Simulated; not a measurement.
# S2TlNi2, PBE: a self-consistent calculation at fixed positions

Program: an electronic-structure code (development build), plane waves with its own PAW datasets. The cell is disordered. It was generated, and needn't be a real material.

## Input

Lengths are in Å, energies in eV and positions fractional. Keys for the starting density, mixing and convergence are left out.

```yaml
crystal:
  lattice:
    - [4.483059, 0.467584, -0.064346]
    - [-0.929508, 4.469759, 0.500993]
    - [0.345513, -0.138722, 4.777778]
  atoms:
    - { symbol: S, position: [0.757028, 0.7414, 0.360636] }
    - { symbol: S, position: [0.720744, 0.215317, 0.576015] }
    - { symbol: Tl, position: [0.495753, 0.190894, 0.081878] }
    - { symbol: Ni, position: [0.234342, 0.484578, 0.49246] }
    - { symbol: Ni, position: [0.142351, 0.681849, 0.968737] }
kpoints:
  mp_grid: { grid: [4, 4, 4], shift: [0.5, 0.0, 0.5] }
magnetization:
  spin_polarized: false
scf:
  occupations: { method: fermi_dirac }
  lower_state_search: "off"
hamiltonian:
  pseudopotentials: { kind: paw }
  xc: pbe
basis:
  ecutwfc: 420
```

## Result

- Free energy: -24924.6477 eV per cell, -4984.9295 eV per atom (its zero depends on the PAW datasets)
- Energy extrapolated to zero smearing: -24924.5569 eV per cell
- Valence electrons: 61
- k-points at the start of the run: 32
- Spin: not polarised

Electrons near each atom are the smooth valence density's integral over a sphere (radii in Å: S 1.32, Tl 1.40, Ni 1.38). The spheres may overlap, only waves up to 11 Å⁻¹ are summed, and the values aren't ionic charges.

| Atom | Electrons |
|---|---|
| S 1 | 5.19 |
| S 2 | 5.27 |
| Tl 3 | 11.33 |
| Ni 4 | 17.32 |
| Ni 5 | 17.18 |

Long-wave Fourier components of the smooth valence density, as its integral over the cell times exp(-iG·r), in electrons:

| h k l | d, Å | Re | Im |
|---|---|---|---|
| 0 0 1 | 4.773 | 1.76 | -3.80 |
| 0 1 0 | 4.557 | -18.1 | 3.99 |
| 1 0 0 | 4.476 | 1.30 | -20.0 |
| 0 1 1 | 3.421 | 7.98 | 7.15 |
| 1 -1 0 | 3.377 | -16.5 | 3.38 |
| 1 0 1 | 3.370 | 3.36 | 3.56 |
| 0 1 -1 | 3.183 | 12.5 | 9.91 |
| 1 0 -1 | 3.169 | -0.99 | -6.12 |
| 1 1 0 | 3.037 | 0.55 | 33.1 |
| 1 -1 -1 | 2.766 | -11.8 | -17.1 |
| 1 -1 1 | 2.748 | -15.5 | -25.2 |
| 1 1 1 | 2.673 | 6.42 | 7.61 |
| 1 1 -1 | 2.464 | 5.00 | -1.68 |
| 0 0 2 | 2.386 | 26.2 | 1.48 |

This state isn't known to be the ground state.
